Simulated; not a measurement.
# Cr2Ni2Na3H3, r2SCAN: a self-consistent calculation at fixed positions

Program: an electronic-structure code (development build), plane waves with its own PAW datasets. The cell is a stack of two films. It was generated, and needn't be a real material.

## Input

Lengths are in Å, energies in eV and positions fractional. Keys for the starting density, mixing and convergence are left out.

```yaml
crystal:
  lattice:
    - [3.185251, -0.003491, 0.002436]
    - [1.595649, -2.761992, 0.007182]
    - [0.011089, -0.031354, 14.276824]
  atoms:
    - { symbol: Cr, position: [0.997444, 0.567908, 0.052099], spin: 3.0 }
    - { symbol: Cr, position: [0.332176, 0.843375, 0.174868], spin: 3.0 }
    - { symbol: Ni, position: [0.709667, 0.188867, 0.112769], spin: 2.0 }
    - { symbol: Ni, position: [0.05129, 0.534248, 0.245339], spin: 2.0 }
    - { symbol: Na, position: [0.840059, 0.394873, 0.389607] }
    - { symbol: Na, position: [0.24293, 0.668568, 0.602118] }
    - { symbol: Na, position: [0.615684, 0.976093, 0.828282] }
    - { symbol: H, position: [0.557863, 0.999025, 0.48267] }
    - { symbol: H, position: [0.919263, 0.365359, 0.704207] }
    - { symbol: H, position: [0.256896, 0.641229, 0.932559] }
kpoints:
  mp_grid: { grid: [6, 6, 2], shift: [0.0, 0.0, 0.5] }
magnetization:
  spin_polarized: true
scf:
  occupations: { method: fermi_dirac }
hamiltonian:
  pseudopotentials: { kind: paw }
  xc: r2scan
basis:
  ecutwfc: 500
```

## Result

- Free energy: -22961.5338 eV per cell, -2296.1534 eV per atom (its zero depends on the PAW datasets)
- Energy extrapolated to zero smearing: -22961.4808 eV per cell
- Valence electrons: 94
- k-points at the start of the run: 36
- Spin: collinear
- Total spin moment of the cell: about 2.1 μB

Electrons near each atom are the smooth valence density's integral over a sphere (radii in Å: Cr 1.40, Ni 1.38, Na 1.40, H 0.66). The spheres may overlap, only waves up to 11 Å⁻¹ are summed, and the values aren't ionic charges. The spin moments are the program's own, from other spheres that don't overlap.

| Atom | Electrons | Spin moment, μB |
|---|---|---|
| Cr 1 | 14.57 | 1.95 |
| Cr 2 | 15.72 | -0.46 |
| Ni 3 | 20.17 | 0.31 |
| Ni 4 | 18.61 | -0.14 |
| Na 5 | 8.47 | 0.00 |
| Na 6 | 8.27 | 0.00 |
| Na 7 | 8.26 | 0.00 |
| H 8 | 0.64 | 0.00 |
| H 9 | 0.63 | 0.00 |
| H 10 | 0.63 | -0.02 |

Long-wave Fourier components of the smooth valence density, as its integral over the cell times exp(-iG·r), in electrons:

| h k l | d, Å | Re | Im |
|---|---|---|---|
| 0 0 1 | 14.277 | 23.2 | -37.3 |
| 0 0 2 | 7.138 | -11.7 | -28.6 |
| 0 0 3 | 4.759 | -16.0 | -5.95 |
| 0 0 4 | 3.569 | -14.2 | -8.67 |
| 0 0 5 | 2.855 | 10.1 | -13.6 |
| 1 1 0 | 2.761 | -4.45 | 10.6 |
| 0 1 0 | 2.760 | -13.0 | 4.39 |
| 1 0 0 | 2.756 | 12.4 | 4.11 |
| 1 1 1 | 2.713 | -7.07 | 11.7 |
| 0 1 1 | 2.712 | 2.60 | 11.3 |
| 1 1 -1 | 2.709 | -1.48 | 8.27 |
| 0 1 -1 | 2.708 | 10.0 | -16.5 |
| 1 0 -1 | 2.707 | -1.17 | 22.7 |
| 1 0 1 | 2.706 | 0.41 | -6.63 |

This state isn't known to be the ground state.
